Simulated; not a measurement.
# Mo6NaTe8, PBE: a self-consistent calculation at fixed positions

Program: an electronic-structure code (development build), plane waves with its own PAW datasets. The cell is a known structure type with other elements put in, at an estimated volume. It was generated, and needn't be a real material.

## Input

Lengths are in Å, energies in eV and positions fractional. Keys for the starting density, mixing and convergence are left out.

```yaml
crystal:
  lattice:
    - [5.153263, 2.975239, 4.205013]
    - [-5.153263, 2.975239, 4.205013]
    - [0.0, -5.950479, 4.205013]
  atoms:
    - { symbol: Mo, position: [0.4154, 0.5592, 0.2329] }
    - { symbol: Mo, position: [0.2329, 0.4154, 0.5592] }
    - { symbol: Mo, position: [0.5592, 0.2329, 0.4154] }
    - { symbol: Mo, position: [0.5846, 0.4408, 0.7671] }
    - { symbol: Mo, position: [0.7671, 0.5846, 0.4408] }
    - { symbol: Mo, position: [0.4408, 0.7671, 0.5846] }
    - { symbol: Na, position: [0.0, 0.0, 0.0] }
    - { symbol: Te, position: [0.7559, 0.3755, 0.1187] }
    - { symbol: Te, position: [0.1187, 0.7559, 0.3755] }
    - { symbol: Te, position: [0.3755, 0.1187, 0.7559] }
    - { symbol: Te, position: [0.2441, 0.6245, 0.8813] }
    - { symbol: Te, position: [0.8813, 0.2441, 0.6245] }
    - { symbol: Te, position: [0.6245, 0.8813, 0.2441] }
    - { symbol: Te, position: [0.2288, 0.2288, 0.2288] }
    - { symbol: Te, position: [0.7712, 0.7712, 0.7712] }
kpoints:
  mp_grid: { grid: [3, 3, 3], shift: [0.5, 0.5, 0.5] }
magnetization:
  spin_polarized: false
scf:
  occupations: { method: fermi_dirac }
  lower_state_search: "off"
hamiltonian:
  pseudopotentials: { kind: paw }
  xc: pbe
basis:
  ecutwfc: 420
```

## Result

- Free energy: -87065.5784 eV per cell, -5804.3719 eV per atom (its zero depends on the PAW datasets)
- Energy extrapolated to zero smearing: -87065.4077 eV per cell
- Valence electrons: 221
- k-points at the start of the run: 6
- Spin: not polarised

Electrons near each atom are the smooth valence density's integral over a sphere (radii in Å: Mo 1.40, Na 1.40, Te 1.40). The spheres may overlap, only waves up to 11 Å⁻¹ are summed, and the values aren't ionic charges.

| Atom | Electrons |
|---|---|
| Mo 1 | 12.53 |
| Mo 2 | 12.53 |
| Mo 3 | 12.53 |
| Mo 4 | 12.53 |
| Mo 5 | 12.53 |
| Mo 6 | 12.53 |
| Na 7 | 8.29 |
| Te 8 | 14.16 |
| Te 9 | 14.16 |
| Te 10 | 14.16 |
| Te 11 | 14.16 |
| Te 12 | 14.16 |
| Te 13 | 14.16 |
| Te 14 | 14.19 |
| Te 15 | 14.19 |

Long-wave Fourier components of the smooth valence density, as its integral over the cell times exp(-iG·r), in electrons:

| h k l | d, Å | Re | Im |
|---|---|---|---|
| 0 1 0 | 7.286 | -28.3 | 0.00 |
| 1 0 0 | 7.286 | -28.3 | 0.00 |
| 0 0 1 | 7.286 | -28.3 | 0.00 |
| 0 1 -1 | 5.153 | 9.65 | 0.00 |
| 1 0 -1 | 5.153 | 9.65 | 0.00 |
| 1 -1 0 | 5.153 | 9.65 | 0.00 |
| 1 1 0 | 5.151 | 7.32 | 0.00 |
| 0 1 1 | 5.151 | 7.32 | 0.00 |
| 1 0 1 | 5.151 | 7.32 | 0.00 |
| 1 1 -1 | 4.207 | 10.2 | 0.00 |
| 1 -1 1 | 4.207 | 10.2 | 0.00 |
| 1 -1 -1 | 4.207 | 10.2 | 0.00 |
| 1 1 1 | 4.205 | 13.8 | 0.00 |
| 0 2 0 | 3.643 | -29.3 | 0.00 |

This state isn't known to be the ground state.
